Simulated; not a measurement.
# Bi2O4HoBr, a composed functional: a self-consistent calculation at fixed positions

Program: an electronic-structure code (development build), plane waves with its own PAW datasets. The cell is strained, with displaced atoms. It was generated, and needn't be a real material.

## Input

Lengths are in Å, energies in eV and positions fractional. Keys for the starting density, mixing and convergence are left out.

```yaml
crystal:
  lattice:
    - [3.94497, 0.004399, 0.012156]
    - [0.004399, 3.943319, -0.008199]
    - [0.02875, -0.019391, 9.419246]
  atoms:
    - { symbol: Bi, position: [0.499142, 0.454149, 0.726357] }
    - { symbol: Bi, position: [0.546062, 0.539608, 0.248368] }
    - { symbol: O, position: [0.582751, 0.964793, 0.84029] }
    - { symbol: O, position: [0.050319, 0.554331, 0.866826] }
    - { symbol: O, position: [0.580683, 0.022281, 0.147558] }
    - { symbol: O, position: [0.085885, 0.486914, 0.172155] }
    - { symbol: Ho, position: [0.001816, 0.0141, 0.983807] }
    - { symbol: Br, position: [0.965547, 0.987449, 0.517263] }
kpoints:
  mp_grid: { grid: [5, 5, 2], shift: [0.0, 0.0, 0.5] }
magnetization:
  spin_polarized: false
scf:
  occupations: { method: fermi_dirac }
  lower_state_search: "off"
hamiltonian:
  pseudopotentials: { kind: paw }
  xc: { exchange: { rpw86: 0.82, rpbe: 0.18 }, correlation: vwn5 }
basis:
  ecutwfc: 420
```

## Result

- Free energy: -41767.3168 eV per cell, -5220.9146 eV per atom (its zero depends on the PAW datasets)
- Energy extrapolated to zero smearing: -41767.1064 eV per cell
- Valence electrons: 82
- k-points at the start of the run: 25
- Spin: not polarised

Electrons near each atom are the smooth valence density's integral over a sphere (radii in Å: Bi 1.40, O 0.95, Ho 1.40, Br 1.40). The spheres may overlap, only waves up to 11 Å⁻¹ are summed, and the values aren't ionic charges.

| Atom | Electrons |
|---|---|
| Bi 1 | 12.62 |
| Bi 2 | 12.96 |
| O 3 | 5.74 |
| O 4 | 5.73 |
| O 5 | 5.75 |
| O 6 | 5.79 |
| Ho 7 | 19.03 |
| Br 8 | 6.10 |

Long-wave Fourier components of the smooth valence density, as its integral over the cell times exp(-iG·r), in electrons:

| h k l | d, Å | Re | Im |
|---|---|---|---|
| 0 0 1 | 9.419 | 24.7 | 1.92 |
| 0 0 2 | 4.710 | -7.50 | -0.46 |
| 1 0 0 | 3.945 | 1.08 | 4.33 |
| 0 1 0 | 3.943 | 1.16 | 0.30 |
| 1 0 1 | 3.647 | 14.3 | 0.71 |
| 0 1 -1 | 3.643 | 10.8 | -3.39 |
| 0 1 1 | 3.632 | 14.5 | 3.13 |
| 1 0 -1 | 3.631 | 11.6 | -1.75 |
| 0 0 3 | 3.140 | -3.81 | 8.31 |
| 1 0 2 | 3.033 | 31.2 | 3.91 |
| 0 1 -2 | 3.030 | 34.7 | -4.56 |
| 0 1 2 | 3.017 | 27.2 | 2.59 |
| 1 0 -2 | 3.015 | 31.7 | -7.80 |
| 1 1 0 | 2.792 | 13.3 | 6.33 |

This state isn't known to be the ground state.
